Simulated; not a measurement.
# F2, PBEsol: a self-consistent calculation at fixed positions

Program: an electronic-structure code (development build), plane waves with its own PAW datasets. The system is an isolated atom, molecule or cluster in a periodic box.

## Input

Lengths are in Å, energies in eV and positions fractional. Keys for the starting density, mixing and convergence are left out.

```yaml
crystal:
  lattice:
    - [11.608554, 0.0, 0.0]
    - [0.0, 9.989007, 0.0]
    - [0.0, 0.0, 12.716526]
  atoms:
    - { symbol: F, position: [0.459423, 0.548022, 0.739027] }
    - { symbol: F, position: [0.485122, 0.470508, 0.807046] }
kpoints:
  mp_grid: { grid: [1, 1, 1], shift: [0.0, 0.0, 0.0] }
magnetization:
  spin_polarized: false
scf:
  occupations: { method: fermi_dirac }
  lower_state_search: "off"
hamiltonian:
  pseudopotentials: { kind: paw }
  xc: pbesol
basis:
  ecutwfc: 420
```

## Result

- Free energy: -1594.1413 eV per cell, -797.0706 eV per atom (its zero depends on the PAW datasets)
- Energy extrapolated to zero smearing: -1594.1413 eV per cell
- Valence electrons: 14
- k-points at the start of the run: 1
- Spin: not polarised

Electrons near each atom are the smooth valence density's integral over a sphere (radii in Å: F 0.96). The spheres may overlap, only waves up to 11 Å⁻¹ are summed, and the values aren't ionic charges.

| Atom | Electrons |
|---|---|
| F 1 | 7.17 |
| F 2 | 7.17 |

Long-wave Fourier components of the smooth valence density, as its integral over the cell times exp(-iG·r), in electrons:

| h k l | d, Å | Re | Im |
|---|---|---|---|
| 0 0 1 | 12.716 | 1.94 | 13.3 |
| 1 0 0 | 11.609 | -13.5 | -2.37 |
| 0 1 0 | 9.989 | -13.2 | 0.77 |
| 1 0 1 | 8.573 | 0.38 | -12.9 |
| 1 0 -1 | 8.573 | -4.19 | 12.7 |
| 0 1 1 | 7.855 | -2.70 | -13.1 |
| 0 1 -1 | 7.855 | -1.04 | 12.0 |
| 1 1 0 | 7.572 | 13.1 | 1.52 |
| 1 -1 0 | 7.572 | 12.3 | 2.91 |
| 1 1 1 | 6.506 | 0.38 | 13.1 |
| 1 1 -1 | 6.506 | 3.15 | -11.8 |
| 1 -1 1 | 6.506 | -0.99 | 11.2 |
| 1 -1 -1 | 6.506 | 4.80 | -12.1 |
| 0 0 2 | 6.358 | -11.4 | 3.40 |

This state isn't known to be the ground state.
